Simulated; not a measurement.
# S4Ge2O2, PBE: a self-consistent calculation at fixed positions

Program: an electronic-structure code (development build), plane waves with its own PAW datasets. The cell is a known structure type with other elements put in, then strained and with its atoms displaced. It was generated, and needn't be a real material.

## Input

Lengths are in Å, energies in eV and positions fractional. Keys for the starting density, mixing and convergence are left out.

```yaml
crystal:
  lattice:
    - [3.859943, 0.097287, -0.05556]
    - [0.097287, 3.651785, 0.040394]
    - [-0.118228, 0.085957, 7.875534]
  atoms:
    - { symbol: S, position: [0.307273, 0.235796, 0.690462] }
    - { symbol: S, position: [0.774931, 0.762093, 0.335842] }
    - { symbol: S, position: [0.260125, 0.716811, 0.470812] }
    - { symbol: S, position: [0.81777, 0.313209, 0.477795] }
    - { symbol: Ge, position: [0.296557, 0.225308, 0.148918] }
    - { symbol: Ge, position: [0.795124, 0.784068, 0.867182] }
    - { symbol: O, position: [0.304678, 0.803613, 0.983416] }
    - { symbol: O, position: [0.791227, 0.232025, 0.054217] }
kpoints:
  mp_grid: { grid: [5, 5, 3], shift: [0.0, 0.0, 0.0] }
magnetization:
  spin_polarized: false
scf:
  occupations: { method: fermi_dirac }
  lower_state_search: "off"
hamiltonian:
  pseudopotentials: { kind: paw }
  xc: pbe
basis:
  ecutwfc: 420
```

## Result

- Free energy: -13325.0878 eV per cell, -1665.6360 eV per atom (its zero depends on the PAW datasets)
- Energy extrapolated to zero smearing: -13325.0156 eV per cell
- Valence electrons: 64
- k-points at the start of the run: 38
- Spin: not polarised

Electrons near each atom are the smooth valence density's integral over a sphere (radii in Å: S 1.32, Ge 1.40, O 0.95). The spheres may overlap, only waves up to 11 Å⁻¹ are summed, and the values aren't ionic charges.

| Atom | Electrons |
|---|---|
| S 1 | 5.23 |
| S 2 | 5.89 |
| S 3 | 5.63 |
| S 4 | 5.78 |
| Ge 5 | 12.90 |
| Ge 6 | 12.62 |
| O 7 | 5.62 |
| O 8 | 5.62 |

Long-wave Fourier components of the smooth valence density, as its integral over the cell times exp(-iG·r), in electrons:

| h k l | d, Å | Re | Im |
|---|---|---|---|
| 0 0 1 | 7.871 | 12.6 | -3.41 |
| 0 0 2 | 3.936 | 6.85 | 1.31 |
| 1 0 0 | 3.855 | 0.00 | -0.10 |
| 0 1 0 | 3.647 | 4.54 | -0.32 |
| 1 0 -1 | 3.504 | 6.84 | -1.89 |
| 1 0 1 | 3.421 | -9.28 | 2.82 |
| 0 1 1 | 3.339 | -5.99 | 0.86 |
| 0 1 -1 | 3.281 | 17.8 | -0.46 |
| 1 0 -2 | 2.796 | 18.0 | -3.73 |
| 1 1 0 | 2.721 | -10.1 | 2.12 |
| 1 0 2 | 2.713 | -15.3 | 6.43 |
| 0 1 2 | 2.707 | -24.4 | 3.19 |
| 0 1 -2 | 2.645 | 23.4 | 2.82 |
| 0 0 3 | 2.624 | -9.23 | -2.74 |

This state isn't known to be the ground state.
